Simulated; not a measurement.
# KF, r2SCAN0: a self-consistent calculation at fixed positions

Program: an electronic-structure code (development build), plane waves with its own PAW datasets. The cell is a known structure type with other elements put in, at an estimated volume. It was generated, and needn't be a real material.

## Input

Lengths are in Å, energies in eV and positions fractional. Keys for the starting density, mixing and convergence are left out.

```yaml
crystal:
  lattice:
    - [0.0, 2.862267, 2.862267]
    - [2.862267, 0.0, 2.862267]
    - [2.862267, 2.862267, 0.0]
  atoms:
    - { symbol: K, position: [0.0, 0.0, 0.0] }
    - { symbol: F, position: [0.5, 0.5, 0.5] }
kpoints:
  mp_grid: { grid: [3, 3, 3], shift: [0, 0, 0] }
magnetization:
  spin_polarized: false
scf:
  occupations: { method: fermi_dirac }
hamiltonian:
  pseudopotentials: { kind: paw }
  xc: r2scan0
basis:
  ecutwfc: 500
```

## Result

The hybrid ran on the mesh above. Its free energy and density were then corrected to a 5×5×5 mesh, by adding the change that an r2SCAN run showed between the two meshes.

- Free energy: -2354.4726 eV per cell, -1177.2363 eV per atom (its zero depends on the PAW datasets)
- Valence electrons: 16
- k-points at the start of the run: 4
- Spin: not polarised

Electrons near each atom are the smooth valence density's integral over a sphere (radii in Å: K 1.40, F 0.96). The spheres may overlap, only waves up to 11 Å⁻¹ are summed, and the values aren't ionic charges.

| Atom | Electrons |
|---|---|
| K 1 | 7.80 |
| F 2 | 6.71 |

Long-wave Fourier components of the smooth valence density, as its integral over the cell times exp(-iG·r), in electrons:

| h k l | d, Å | Re | Im |
|---|---|---|---|
| 0 1 0 | 3.305 | -0.43 | 0.00 |
| 1 0 0 | 3.305 | -0.43 | 0.00 |
| 1 1 1 | 3.305 | -0.43 | 0.00 |
| 0 0 1 | 3.305 | -0.43 | 0.00 |
| 0 1 1 | 2.862 | 10.3 | 0.00 |
| 1 0 1 | 2.862 | 10.3 | 0.00 |
| 1 1 0 | 2.862 | 10.3 | 0.00 |
| 0 1 -1 | 2.024 | 7.04 | 0.00 |
| 1 0 -1 | 2.024 | 7.04 | 0.00 |
| 1 1 2 | 2.024 | 7.04 | 0.00 |
| 1 2 1 | 2.024 | 7.04 | 0.00 |
| 1 -1 0 | 2.024 | 7.04 | 0.00 |
| 2 1 1 | 2.024 | 7.04 | 0.00 |
| 1 2 2 | 1.726 | -1.16 | 0.00 |

This state isn't known to be the ground state.
